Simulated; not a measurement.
# Gd2Ga2, a composed functional: a self-consistent calculation at fixed positions

Program: an electronic-structure code (development build), plane waves with its own PAW datasets. The cell is a known structure type with other elements put in, at an estimated volume. It was generated, and needn't be a real material.

## Input

Lengths are in Å, energies in eV and positions fractional. Keys for the starting density, mixing and convergence are left out.

```yaml
crystal:
  lattice:
    - [4.4190378, 0.0, 0.0]
    - [2.20951941, -5.56206809, 0.0]
    - [0.0, 0.0, -4.17410224]
  atoms:
    - { symbol: Gd, position: [0.141, 0.718, 0.75], spin: 7.0 }
    - { symbol: Gd, position: [0.859, 0.282, 0.25], spin: 7.0 }
    - { symbol: Ga, position: [0.426, 0.148, 0.75] }
    - { symbol: Ga, position: [0.574, 0.852, 0.25] }
kpoints:
  mp_grid: { grid: [3, 2, 3], shift: [0, 0, 0] }
magnetization:
  spin_polarized: true
scf:
  occupations: { method: fermi_dirac }
hamiltonian:
  pseudopotentials: { kind: paw }
  xc: { exchange: pbesol, correlation: pbesol, exx: { coeff: 0.25 } }
basis:
  ecutwfc: 420
```

## Result

The hybrid ran on the mesh above. Its free energy and density were then corrected to a 5×3×4 mesh, by adding the change that a PBEsol run showed between the two meshes.

- Free energy: -26029.1055 eV per cell, -6507.2764 eV per atom (its zero depends on the PAW datasets)
- Valence electrons: 62
- k-points at the start of the run: 8
- Spin: collinear
- Total spin moment of the cell: about 14.9 μB

Electrons near each atom are the smooth valence density's integral over a sphere (radii in Å: Gd 1.40, Ga 1.40). The spheres may overlap, only waves up to 11 Å⁻¹ are summed, and the values aren't ionic charges. The spin moments are the program's own, from other spheres that don't overlap.

| Atom | Electrons | Spin moment, μB |
|---|---|---|
| Gd 1 | 15.59 | 7.21 |
| Gd 2 | 15.59 | 7.21 |
| Ga 3 | 12.12 | -0.03 |
| Ga 4 | 12.12 | -0.03 |

Long-wave Fourier components of the smooth valence density, as its integral over the cell times exp(-iG·r), in electrons:

| h k l | d, Å | Re | Im |
|---|---|---|---|
| 0 1 0 | 5.562 | 7.94 | 0.00 |
| 1 0 0 | 4.107 | -2.52 | 0.00 |
| 1 1 0 | 4.107 | -2.50 | 0.00 |
| 0 1 1 | 3.338 | -6.46 | 0.00 |
| 0 1 -1 | 3.338 | 6.46 | 0.00 |
| 1 0 1 | 2.928 | 23.7 | 0.00 |
| 1 0 -1 | 2.928 | -23.7 | 0.00 |
| 1 1 1 | 2.928 | -23.7 | 0.00 |
| 1 1 -1 | 2.928 | 23.7 | 0.00 |
| 1 -1 0 | 2.841 | -20.4 | 0.00 |
| 1 2 0 | 2.841 | -20.4 | 0.00 |
| 0 2 0 | 2.781 | -22.9 | 0.00 |
| 1 -1 1 | 2.348 | 22.8 | 0.00 |
| 1 -1 -1 | 2.348 | -22.8 | 0.00 |

This state isn't known to be the ground state.
